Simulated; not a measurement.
# Th2N2, PBE: a self-consistent calculation at fixed positions

Program: an electronic-structure code (development build), plane waves with its own PAW datasets. The cell is a crystal's, with a point defect. It was generated, and needn't be a real material.

## Input

Lengths are in Å, energies in eV and positions fractional. Keys for the starting density, mixing and convergence are left out.

```yaml
crystal:
  lattice:
    - [-0.001586, 3.87797, 0.010586]
    - [3.895435, -0.001586, 0.006748]
    - [1.936199, 1.921366, -6.191844]
  atoms:
    - { symbol: Th, position: [0.345073, 0.33899, 0.315928] }
    - { symbol: Th, position: [0.644091, 0.663314, 0.696105] }
    - { symbol: "N", position: [0.24582, 0.745202, 0.501875] }
    - { symbol: "N", position: [0.745654, 0.254124, 0.501415] }
kpoints:
  mp_grid: { grid: [5, 5, 3], shift: [0.5, 0.0, 0.5] }
magnetization:
  spin_polarized: false
scf:
  occupations: { method: fermi_dirac, width: 0.1209 }
  lower_state_search: "off"
hamiltonian:
  pseudopotentials: { kind: paw }
  xc: pbe
basis:
  ecutwfc: 420
```

## Result

- Free energy: -27240.1463 eV per cell, -6810.0366 eV per atom (its zero depends on the PAW datasets)
- Energy extrapolated to zero smearing: -27240.1195 eV per cell
- Valence electrons: 34
- k-points at the start of the run: 38
- Spin: not polarised

Electrons near each atom are the smooth valence density's integral over a sphere (radii in Å: Th 1.40, N 1.02). The spheres may overlap, only waves up to 11 Å⁻¹ are summed, and the values aren't ionic charges.

| Atom | Electrons |
|---|---|
| Th 1 | 8.87 |
| Th 2 | 8.82 |
| N 3 | 5.12 |
| N 4 | 5.12 |

Long-wave Fourier components of the smooth valence density, as its integral over the cell times exp(-iG·r), in electrons:

| h k l | d, Å | Re | Im |
|---|---|---|---|
| 0 0 1 | 6.200 | -15.9 | 0.34 |
| 0 1 0 | 3.720 | -5.88 | 0.03 |
| 0 1 1 | 3.713 | -6.25 | 0.30 |
| 1 0 0 | 3.707 | -6.37 | -0.23 |
| 1 0 1 | 3.695 | -5.69 | 0.04 |
| 0 0 2 | 3.100 | 1.49 | 0.30 |
| 0 1 -1 | 2.840 | 7.17 | 0.20 |
| 1 0 -1 | 2.836 | 6.84 | 0.48 |
| 0 1 2 | 2.830 | 6.63 | -0.55 |
| 1 0 2 | 2.821 | 6.83 | -0.27 |
| 1 -1 0 | 2.749 | -0.09 | 0.11 |
| 1 1 1 | 2.747 | -0.07 | -0.20 |
| 1 1 0 | 2.518 | 4.07 | 0.13 |
| 1 -1 -1 | 2.515 | 4.52 | 0.09 |

This state isn't known to be the ground state.
